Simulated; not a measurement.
# Au2Br6Cs2Cl, a composed functional: a self-consistent calculation at fixed positions

Program: an electronic-structure code (development build), plane waves with its own PAW datasets. The cell is a crystal's, with a point defect. It was generated, and needn't be a real material.

## Input

Lengths are in Å, energies in eV and positions fractional. Keys for the starting density, mixing and convergence are left out.

```yaml
crystal:
  lattice:
    - [-0.019458, 8.005684, 0.010714]
    - [8.0054, -0.019458, 0.026753]
    - [3.973477, 3.985306, -5.776781]
  atoms:
    - { symbol: Au, position: [0.980135, 0.966617, 0.016955] }
    - { symbol: Au, position: [0.529427, 0.502041, 0.978996] }
    - { symbol: Br, position: [0.199416, 0.170917, 0.037324] }
    - { symbol: Br, position: [0.21609, 0.784706, 0.020691] }
    - { symbol: Br, position: [0.737557, 0.778803, 0.018712] }
    - { symbol: Br, position: [0.781821, 0.238024, 0.012816] }
    - { symbol: Br, position: [0.691265, 0.678255, 0.576956] }
    - { symbol: Br, position: [0.27854, 0.29176, 0.4131] }
    - { symbol: Cs, position: [0.735924, 0.2422, 0.503881] }
    - { symbol: Cs, position: [0.221144, 0.767305, 0.498136] }
    - { symbol: Cl, position: [0.538681, 0.216817, 0.214434] }
kpoints:
  mp_grid: { grid: [3, 3, 3], shift: [0.0, 0.5, 0.0] }
magnetization:
  spin_polarized: false
scf:
  occupations: { method: fermi_dirac }
  lower_state_search: "off"
hamiltonian:
  pseudopotentials: { kind: paw }
  xc:
    exchange: { pbe: { weight: 1.0, kappa: 0.842, mu: 0.1647 } }
    correlation: pbesol
basis:
  ecutwfc: 420
```

## Result

- Free energy: -55042.7942 eV per cell, -5003.8904 eV per atom (its zero depends on the PAW datasets)
- Energy extrapolated to zero smearing: -55042.7309 eV per cell
- Valence electrons: 105
- k-points at the start of the run: 14
- Spin: not polarised

Electrons near each atom are the smooth valence density's integral over a sphere (radii in Å: Au 1.40, Br 1.40, Cs 1.40, Cl 1.28). The spheres may overlap, only waves up to 11 Å⁻¹ are summed, and the values aren't ionic charges.

| Atom | Electrons |
|---|---|
| Au 1 | 17.94 |
| Au 2 | 18.11 |
| Br 3 | 6.10 |
| Br 4 | 6.16 |
| Br 5 | 6.13 |
| Br 6 | 6.99 |
| Br 7 | 6.17 |
| Br 8 | 6.28 |
| Cs 9 | 6.67 |
| Cs 10 | 6.68 |
| Cl 11 | 7.28 |

Long-wave Fourier components of the smooth valence density, as its integral over the cell times exp(-iG·r), in electrons:

| h k l | d, Å | Re | Im |
|---|---|---|---|
| 0 1 0 | 6.608 | 3.42 | -1.79 |
| 1 0 0 | 6.596 | -4.39 | 6.54 |
| 1 0 1 | 6.579 | -0.74 | 6.21 |
| 0 1 1 | 6.566 | -2.80 | -3.24 |
| 0 0 1 | 5.795 | 33.5 | -8.44 |
| 1 -1 0 | 5.675 | 29.3 | -11.7 |
| 1 1 1 | 5.647 | 36.6 | 1.19 |
| 1 -1 1 | 4.060 | 26.1 | -1.85 |
| 1 1 0 | 4.058 | 31.5 | 2.93 |
| 1 -1 -1 | 4.049 | 33.5 | -4.73 |
| 1 1 2 | 4.031 | 31.9 | -4.96 |
| 2 0 1 | 4.003 | 27.8 | -2.70 |
| 0 2 1 | 4.003 | 27.6 | 11.9 |
| 0 1 -1 | 3.489 | 11.9 | 7.30 |

This state isn't known to be the ground state.
